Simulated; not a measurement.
# Ce3Au3In3, PBE: a self-consistent calculation at fixed positions

Program: an electronic-structure code (development build), plane waves with its own PAW datasets. The cell matches entry 1510084 of the Crystallography Open Database, at 0.989 times its volume per atom.

## Input

Lengths are in Å, energies in eV and positions fractional. Keys for the starting density, mixing and convergence are left out.

```yaml
crystal:
  lattice:
    - [7.66825375, 0.0, 0.0]
    - [-3.83412687, 6.640899, 0.0]
    - [0.0, 0.0, 4.23955416]
  atoms:
    - { symbol: Ce, position: [0.585, 0.0, 0.5] }
    - { symbol: Ce, position: [0.415, 0.415, 0.5] }
    - { symbol: Ce, position: [0.0, 0.585, 0.5] }
    - { symbol: Au, position: [0.0, 0.0, 0.5] }
    - { symbol: Au, position: [0.3333, 0.6667, 0.0] }
    - { symbol: Au, position: [0.6667, 0.3333, 0.0] }
    - { symbol: In, position: [0.245, 0.0, 0.0] }
    - { symbol: In, position: [0.755, 0.755, 0.0] }
    - { symbol: In, position: [0.0, 0.245, 0.0] }
kpoints:
  mp_grid: { grid: [3, 3, 4], shift: [0.0, 0.0, 0.5] }
magnetization:
  spin_polarized: true
scf:
  occupations: { method: fermi_dirac }
hamiltonian:
  pseudopotentials: { kind: paw }
  xc: pbe
basis:
  ecutwfc: 420
```

## Result

- Free energy: -75974.3137 eV per cell, -8441.5904 eV per atom (its zero depends on the PAW datasets)
- Energy extrapolated to zero smearing: -75973.9748 eV per cell
- Valence electrons: 132
- k-points at the start of the run: 8
- Spin: collinear
- Total spin moment of the cell: about 2.7 μB

Electrons near each atom are the smooth valence density's integral over a sphere (radii in Å: Ce 1.40, Au 1.40, In 1.40). The spheres may overlap, only waves up to 11 Å⁻¹ are summed, and the values aren't ionic charges. The spin moments are the program's own, from other spheres that don't overlap.

| Atom | Electrons | Spin moment, μB |
|---|---|---|
| Ce 1 | 9.32 | 0.81 |
| Ce 2 | 9.32 | 0.81 |
| Ce 3 | 9.32 | 0.81 |
| Au 4 | 17.98 | 0.00 |
| Au 5 | 17.93 | 0.00 |
| Au 6 | 17.93 | 0.00 |
| In 7 | 11.56 | 0.00 |
| In 8 | 11.56 | 0.00 |
| In 9 | 11.56 | 0.00 |

Long-wave Fourier components of the smooth valence density, as its integral over the cell times exp(-iG·r), in electrons:

| h k l | d, Å | Re | Im |
|---|---|---|---|
| 1 -1 0 | 6.641 | 5.19 | 0.00 |
| 0 1 0 | 6.641 | 5.21 | 0.00 |
| 1 0 0 | 6.641 | 5.21 | 0.00 |
| 0 0 1 | 4.240 | 22.3 | 0.00 |
| 2 -1 0 | 3.834 | 25.5 | 5.45 |
| 1 -2 0 | 3.834 | 25.5 | -5.45 |
| 1 1 0 | 3.834 | 25.5 | -5.45 |
| 1 -1 1 | 3.573 | -13.4 | 0.00 |
| 1 -1 -1 | 3.573 | -13.4 | 0.00 |
| 0 1 1 | 3.573 | -13.4 | 0.00 |
| 0 1 -1 | 3.573 | -13.4 | 0.00 |
| 1 0 1 | 3.573 | -13.4 | 0.00 |
| 1 0 -1 | 3.573 | -13.4 | 0.00 |
| 2 -2 0 | 3.321 | 2.22 | 0.00 |

This state isn't known to be the ground state. An open f shell has many self-consistent states, and a run often ends in a higher one.
